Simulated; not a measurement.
# Ge4Zr2, r2SCAN: a self-consistent calculation at fixed positions

Program: an electronic-structure code (development build), plane waves with its own PAW datasets. The cell is strained, with displaced atoms. It was generated, and needn't be a real material.

## Input

Lengths are in Å, energies in eV and positions fractional. Keys for the starting density, mixing and convergence are left out.

```yaml
crystal:
  lattice:
    - [4.006702, -0.022533, -0.053709]
    - [2.047876, -7.570509, 0.064874]
    - [0.053302, 0.046071, -3.906836]
  atoms:
    - { symbol: Ge, position: [0.745087, 0.49433, 0.770573] }
    - { symbol: Ge, position: [0.233948, 0.483541, 0.264303] }
    - { symbol: Zr, position: [0.104182, 0.800991, 0.743304] }
    - { symbol: Zr, position: [0.866507, 0.218376, 0.221742] }
    - { symbol: Ge, position: [0.43351, 0.121986, 0.72985] }
    - { symbol: Ge, position: [0.559368, 0.88098, 0.274271] }
kpoints:
  mp_grid: { grid: [5, 3, 5], shift: [0.0, 0.0, 0.5] }
magnetization:
  spin_polarized: false
scf:
  occupations: { method: fermi_dirac }
  lower_state_search: "off"
hamiltonian:
  pseudopotentials: { kind: paw }
  xc: r2scan
basis:
  ecutwfc: 500
```

## Result

- Free energy: -25604.8318 eV per cell, -4267.4720 eV per atom (its zero depends on the PAW datasets)
- Energy extrapolated to zero smearing: -25604.8005 eV per cell
- Valence electrons: 80
- k-points at the start of the run: 38
- Spin: not polarised

Electrons near each atom are the smooth valence density's integral over a sphere (radii in Å: Ge 1.40, Zr 1.40). The spheres may overlap, only waves up to 11 Å⁻¹ are summed, and the values aren't ionic charges.

| Atom | Electrons |
|---|---|
| Ge 1 | 12.91 |
| Ge 2 | 12.91 |
| Zr 3 | 9.91 |
| Zr 4 | 9.97 |
| Ge 5 | 13.03 |
| Ge 6 | 13.07 |

Long-wave Fourier components of the smooth valence density, as the integral over the cell of the density times exp(-iG·r), in electrons:

| h k l | d, Å | Re | Im |
|---|---|---|---|
| 0 1 0 | 7.557 | -1.70 | -2.32 |
| 0 0 1 | 3.905 | -1.60 | 0.06 |
| 1 1 0 | 3.883 | -9.23 | -0.10 |
| 1 0 0 | 3.860 | -8.46 | 0.65 |
| 0 2 0 | 3.779 | 9.85 | 4.55 |
| 0 1 -1 | 3.504 | -2.78 | -2.38 |
| 0 1 1 | 3.436 | -1.84 | -0.87 |
| 1 2 0 | 3.154 | -10.4 | 0.49 |
| 1 -1 0 | 3.117 | -13.8 | -1.13 |
| 1 0 1 | 2.791 | -1.38 | 2.46 |
| 1 1 1 | 2.782 | 9.34 | -0.28 |
| 0 2 -1 | 2.749 | -14.8 | -1.17 |
| 1 1 -1 | 2.726 | -2.85 | -4.68 |
| 1 0 -1 | 2.702 | 6.89 | 3.16 |

This state isn't known to be the ground state.
